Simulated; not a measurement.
# Nd2SO6N, PBE: a self-consistent calculation at fixed positions

Program: an electronic-structure code (development build), plane waves with its own PAW datasets. The cell is a crystal's, with a point defect. It was generated, and needn't be a real material.

## Input

Lengths are in Å, energies in eV and positions fractional. Keys for the starting density, mixing and convergence are left out.

```yaml
crystal:
  lattice:
    - [0.034326, 4.185584, -0.002981]
    - [4.128149, 0.033486, -0.020457]
    - [2.114379, 2.114245, -6.709728]
  atoms:
    - { symbol: Nd, position: [0.66754, 0.169886, 0.659661] }
    - { symbol: Nd, position: [0.322114, 0.846511, 0.335942] }
    - { symbol: S, position: [0.001816, 0.499417, 0.999342] }
    - { symbol: O, position: [0.278624, 0.378665, 0.884771] }
    - { symbol: O, position: [0.849378, 0.729337, 0.893006] }
    - { symbol: O, position: [0.735259, 0.263057, 0.113516] }
    - { symbol: O, position: [0.153146, 0.620087, 0.110308] }
    - { symbol: O, position: [0.237708, 0.236854, 0.513828] }
    - { symbol: O, position: [0.749459, 0.757408, 0.483984] }
    - { symbol: "N", position: [0.862319, 0.261265, 0.256043] }
kpoints:
  mp_grid: { grid: [5, 5, 3], shift: [0.5, 0.0, 0.0] }
magnetization:
  spin_polarized: false
scf:
  occupations: { method: fermi_dirac }
  lower_state_search: "off"
hamiltonian:
  pseudopotentials: { kind: paw }
  xc: pbe
basis:
  ecutwfc: 420
```

## Result

- Free energy: -19344.0194 eV per cell, -1934.4019 eV per atom (its zero depends on the PAW datasets)
- Energy extrapolated to zero smearing: -19343.4574 eV per cell
- Valence electrons: 75
- k-points at the start of the run: 38
- Spin: not polarised

Electrons near each atom are the smooth valence density's integral over a sphere (radii in Å: Nd 1.40, S 1.32, O 0.95, N 1.02). The spheres may overlap, only waves up to 11 Å⁻¹ are summed, and the values aren't ionic charges.

| Atom | Electrons |
|---|---|
| Nd 1 | 11.65 |
| Nd 2 | 11.68 |
| S 3 | 13.09 |
| O 4 | 6.12 |
| O 5 | 6.25 |
| O 6 | 6.49 |
| O 7 | 6.20 |
| O 8 | 5.70 |
| O 9 | 5.69 |
| N 10 | 5.54 |

Long-wave Fourier components of the smooth valence density, as its integral over the cell times exp(-iG·r), in electrons:

| h k l | d, Å | Re | Im |
|---|---|---|---|
| 0 0 1 | 6.698 | -1.86 | -4.87 |
| 1 0 1 | 3.996 | 2.87 | -3.56 |
| 1 0 0 | 3.993 | 2.73 | 2.55 |
| 0 1 1 | 3.956 | -7.54 | 0.19 |
| 0 1 0 | 3.934 | -2.24 | -4.41 |
| 0 0 2 | 3.349 | 5.23 | 0.49 |
| 1 0 2 | 3.055 | 14.3 | -1.71 |
| 1 0 -1 | 3.052 | 14.0 | 2.44 |
| 0 1 2 | 3.046 | -20.2 | 3.89 |
| 0 1 -1 | 3.016 | -17.7 | 1.33 |
| 1 1 1 | 2.963 | -10.8 | -1.03 |
| 1 -1 0 | 2.915 | -10.1 | 0.76 |
| 1 1 2 | 2.718 | -7.72 | -7.08 |
| 1 1 0 | 2.702 | -3.63 | 6.93 |

This state isn't known to be the ground state.
